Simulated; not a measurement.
# Ba3S6Ru, PBEsol: a self-consistent calculation at fixed positions

Program: an electronic-structure code (development build), plane waves with its own PAW datasets. The cell is a crystal's, with a point defect. It was generated, and needn't be a real material.

## Input

Lengths are in Å, energies in eV and positions fractional. Keys for the starting density, mixing and convergence are left out.

```yaml
crystal:
  lattice:
    - [3.413233, 3.431449, 4.744603]
    - [3.368997, -3.372249, 4.752706]
    - [6.691829, 0.047526, 0.10228]
  atoms:
    - { symbol: Ba, position: [0.507452, 0.499272, 0.973097] }
    - { symbol: S, position: [0.222477, 0.742224, 0.271078] }
    - { symbol: S, position: [0.789977, 0.259314, 0.682171] }
    - { symbol: S, position: [0.808469, 0.21839, 0.258324] }
    - { symbol: S, position: [0.209953, 0.782483, 0.754403] }
    - { symbol: Ba, position: [0.664158, 0.803207, 0.303722] }
    - { symbol: Ba, position: [0.257941, 0.274983, 0.709913] }
    - { symbol: Ru, position: [0.988372, 0.97414, 0.50922] }
    - { symbol: S, position: [0.247123, 0.218096, 0.257637] }
    - { symbol: S, position: [0.712088, 0.819846, 0.762177] }
kpoints:
  mp_grid: { grid: [3, 3, 4], shift: [0.0, 0.0, 0.5] }
magnetization:
  spin_polarized: false
scf:
  occupations: { method: fermi_dirac }
  lower_state_search: "off"
hamiltonian:
  pseudopotentials: { kind: paw }
  xc: pbesol
basis:
  ecutwfc: 420
```

## Result

- Free energy: -28721.1821 eV per cell, -2872.1182 eV per atom (its zero depends on the PAW datasets)
- Energy extrapolated to zero smearing: -28721.0426 eV per cell
- Valence electrons: 82
- k-points at the start of the run: 18
- Spin: not polarised

Electrons near each atom are the smooth valence density's integral over a sphere (radii in Å: Ba 1.40, S 1.32, Ru 1.40). The spheres may overlap, only waves up to 11 Å⁻¹ are summed, and the values aren't ionic charges.

| Atom | Electrons |
|---|---|
| Ba 1 | 7.91 |
| S 2 | 5.51 |
| S 3 | 5.55 |
| S 4 | 5.60 |
| S 5 | 5.53 |
| Ba 6 | 7.40 |
| Ba 7 | 7.36 |
| Ru 8 | 16.23 |
| S 9 | 5.47 |
| S 10 | 5.71 |

Long-wave Fourier components of the smooth valence density, as its integral over the cell times exp(-iG·r), in electrons:

| h k l | d, Å | Re | Im |
|---|---|---|---|
| 1 1 1 | 5.514 | -8.36 | -1.25 |
| 0 1 0 | 5.510 | 11.7 | 1.48 |
| 1 0 0 | 5.509 | 6.28 | -0.10 |
| 0 0 1 | 5.386 | -13.0 | 1.71 |
| 1 0 1 | 4.803 | -16.1 | -0.79 |
| 0 1 1 | 4.738 | -16.1 | -2.65 |
| 1 1 0 | 4.696 | 15.1 | 1.74 |
| 1 -1 0 | 3.402 | 15.3 | 4.42 |
| 2 1 1 | 3.388 | -16.6 | -5.49 |
| 1 2 1 | 3.365 | -16.4 | -1.47 |
| 1 1 2 | 3.345 | 16.0 | 0.51 |
| 0 1 -1 | 3.328 | -15.8 | 0.70 |
| 1 0 -1 | 3.306 | -15.2 | -2.15 |
| 2 0 1 | 2.909 | -4.47 | -1.74 |

This state isn't known to be the ground state.
